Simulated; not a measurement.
# Sr2S2O6, PBE: a self-consistent calculation at fixed positions

Program: an electronic-structure code (development build), plane waves with its own PAW datasets. The cell is a known structure type with other elements put in, then strained and with its atoms displaced. It was generated, and needn't be a real material.

## Input

Lengths are in Å, energies in eV and positions fractional. Keys for the starting density, mixing and convergence are left out.

```yaml
crystal:
  lattice:
    - [6.35885, 0.006408, -0.082253]
    - [0.005339, 5.253495, 0.054298]
    - [-1.343954, 0.040856, 4.138469]
  atoms:
    - { symbol: Sr, position: [0.70533, 0.26452, 0.341685] }
    - { symbol: Sr, position: [0.297225, 0.778141, 0.646772] }
    - { symbol: S, position: [0.156777, 0.198218, 0.068196] }
    - { symbol: S, position: [0.847508, 0.743699, 0.918279] }
    - { symbol: O, position: [0.097897, 0.233452, 0.665979] }
    - { symbol: O, position: [0.876781, 0.754474, 0.298461] }
    - { symbol: O, position: [0.333139, 0.478759, 0.160655] }
    - { symbol: O, position: [0.68206, 0.00061, 0.81211] }
    - { symbol: O, position: [0.693209, 0.520833, 0.867254] }
    - { symbol: O, position: [0.314686, 0.028341, 0.166047] }
kpoints:
  mp_grid: { grid: [3, 4, 5], shift: [0.0, 0.0, 0.5] }
magnetization:
  spin_polarized: false
scf:
  occupations: { method: fermi_dirac }
  lower_state_search: "off"
hamiltonian:
  pseudopotentials: { kind: paw }
  xc: pbe
basis:
  ecutwfc: 420
```

## Result

- Free energy: -12300.1056 eV per cell, -1230.0106 eV per atom (its zero depends on the PAW datasets)
- Energy extrapolated to zero smearing: -12300.1056 eV per cell
- Valence electrons: 68
- k-points at the start of the run: 31
- Spin: not polarised

Electrons near each atom are the smooth valence density's integral over a sphere (radii in Å: Sr 1.40, S 1.32, O 0.95). The spheres may overlap, only waves up to 11 Å⁻¹ are summed, and the values aren't ionic charges.

| Atom | Electrons |
|---|---|
| Sr 1 | 8.11 |
| Sr 2 | 8.04 |
| S 3 | 8.12 |
| S 4 | 7.51 |
| O 5 | 5.74 |
| O 6 | 5.80 |
| O 7 | 5.65 |
| O 8 | 5.76 |
| O 9 | 5.94 |
| O 10 | 6.26 |

Long-wave Fourier components of the smooth valence density, as its integral over the cell times exp(-iG·r), in electrons:

| h k l | d, Å | Re | Im |
|---|---|---|---|
| 1 0 0 | 6.022 | 0.16 | 1.05 |
| 0 1 0 | 5.253 | 2.45 | -0.91 |
| 0 0 1 | 4.120 | 5.70 | -0.73 |
| 1 0 -1 | 4.062 | 0.55 | -0.10 |
| 1 1 0 | 3.975 | -1.15 | -2.88 |
| 1 -1 0 | 3.942 | 3.54 | -3.00 |
| 0 1 1 | 3.275 | -5.33 | 2.28 |
| 1 -1 -1 | 3.237 | 17.6 | 0.01 |
| 0 1 -1 | 3.210 | 2.31 | -1.52 |
| 1 1 -1 | 3.191 | -14.4 | 0.41 |
| 2 0 0 | 3.011 | -19.4 | 1.23 |
| 1 0 1 | 2.983 | -5.77 | 1.48 |
| 2 0 -1 | 2.918 | -16.8 | 0.17 |
| 0 2 0 | 2.626 | -3.02 | -1.29 |

This state isn't known to be the ground state.
